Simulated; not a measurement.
# WC, a composed functional: a self-consistent calculation at fixed positions

Program: an electronic-structure code (development build), plane waves with its own PAW datasets. The cell matches entry 2102256 of the Crystallography Open Database, at 0.993 times its volume per atom.

## Input

Lengths are in Å, energies in eV and positions fractional. Keys for the starting density, mixing and convergence are left out.

```yaml
crystal:
  lattice:
    - [2.89218411, 0.0, 0.0]
    - [-1.44609205, 2.50470086, 0.0]
    - [0.0, 0.0, 2.82026355]
  atoms:
    - { symbol: W, position: [0.0, 0.0, 0.0] }
    - { symbol: C, position: [0.66667, 0.33333, 0.5] }
kpoints:
  mp_grid: { grid: [7, 7, 6], shift: [0.0, 0.0, 0.0] }
magnetization:
  spin_polarized: false
scf:
  occupations: { method: gaussian, width: 0.069 }
  lower_state_search: "off"
hamiltonian:
  pseudopotentials: { kind: paw }
  xc: { exchange: slater, correlation: lda }
basis:
  ecutwfc: 420
```

## Result

- Free energy: -10373.3269 eV per cell, -5186.6634 eV per atom (its zero depends on the PAW datasets)
- Energy extrapolated to zero smearing: -10373.3262 eV per cell
- Valence electrons: 18
- k-points at the start of the run: 32
- Spin: not polarised

Electrons near each atom are the smooth valence density's integral over a sphere (radii in Å: W 1.40, C 1.06). The spheres may overlap, only waves up to 11 Å⁻¹ are summed, and the values aren't ionic charges.

| Atom | Electrons |
|---|---|
| W 1 | 13.08 |
| C 2 | 4.11 |

Long-wave Fourier components of the smooth valence density, as its integral over the cell times exp(-iG·r), in electrons:

| h k l | d, Å | Re | Im |
|---|---|---|---|
| 0 0 1 | 2.820 | 4.60 | 0.00 |
| 0 1 0 | 2.505 | 4.83 | -1.61 |
| 1 0 0 | 2.505 | 4.83 | 1.61 |
| 1 -1 0 | 2.505 | 4.83 | -1.61 |
| 0 1 1 | 1.873 | 3.87 | 0.91 |
| 0 1 -1 | 1.873 | 3.87 | 0.91 |
| 1 0 1 | 1.873 | 3.87 | -0.91 |
| 1 0 -1 | 1.873 | 3.87 | -0.91 |
| 1 -1 1 | 1.873 | 3.87 | 0.91 |
| 1 -1 -1 | 1.873 | 3.87 | 0.91 |
| 1 1 0 | 1.446 | 2.01 | 0.00 |
| 1 -2 0 | 1.446 | 2.01 | 0.00 |
| 2 -1 0 | 1.446 | 2.01 | 0.00 |
| 0 0 2 | 1.410 | 1.81 | 0.00 |

This state isn't known to be the ground state.
